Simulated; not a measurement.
# Cd2, a composed functional: a self-consistent calculation at fixed positions

Program: an electronic-structure code (development build), plane waves with its own PAW datasets. The system is an isolated atom, molecule or cluster in a periodic box.

## Input

Lengths are in Å, energies in eV and positions fractional. Keys for the starting density, mixing and convergence are left out.

```yaml
crystal:
  lattice:
    - [8.786868, 0.0, 0.0]
    - [0.0, 14.548319, 0.0]
    - [0.0, 0.0, 12.822618]
  atoms:
    - { symbol: Cd, position: [0.031717, 0.191771, 0.465646] }
    - { symbol: Cd, position: [0.020619, 0.376896, 0.614423] }
kpoints:
  mp_grid: { grid: [1, 1, 1], shift: [0.0, 0.0, 0.0] }
magnetization:
  spin_polarized: false
scf:
  occupations: { method: fermi_dirac, width: 0.0326 }
  lower_state_search: "off"
hamiltonian:
  pseudopotentials: { kind: paw }
  xc: { exchange: r2scan, correlation: pbesol }
basis:
  ecutwfc: 500
```

## Result

- Free energy: -16551.3669 eV per cell, -8275.6835 eV per atom (its zero depends on the PAW datasets)
- Energy extrapolated to zero smearing: -16551.3669 eV per cell
- Valence electrons: 40
- k-points at the start of the run: 1
- Spin: not polarised

Electrons near each atom are the smooth valence density's integral over a sphere (radii in Å: Cd 1.40). The spheres may overlap, only waves up to 11 Å⁻¹ are summed, and the values aren't ionic charges.

| Atom | Electrons |
|---|---|
| Cd 1 | 18.60 |
| Cd 2 | 18.61 |

Long-wave Fourier components of the smooth valence density, as its integral over the cell times exp(-iG·r), in electrons:

| h k l | d, Å | Re | Im |
|---|---|---|---|
| 0 1 0 | 14.548 | -7.01 | -32.0 |
| 0 0 1 | 12.823 | -33.7 | 8.66 |
| 0 1 1 | 9.620 | 8.56 | 17.0 |
| 0 1 -1 | 9.620 | -1.36 | 37.9 |
| 1 0 0 | 8.787 | 37.4 | -6.20 |
| 1 1 0 | 7.521 | -11.8 | -29.5 |
| 1 -1 0 | 7.521 | -1.55 | 30.3 |
| 0 2 0 | 7.274 | -13.3 | 6.11 |
| 1 0 1 | 7.248 | -30.7 | 13.6 |
| 1 0 -1 | 7.248 | -32.3 | -2.82 |
| 1 1 1 | 6.488 | 11.3 | 15.4 |
| 1 1 -1 | 6.488 | 4.64 | 35.9 |
| 1 -1 1 | 6.488 | -7.14 | -35.2 |
| 1 -1 -1 | 6.488 | 5.05 | -16.2 |

This state isn't known to be the ground state.
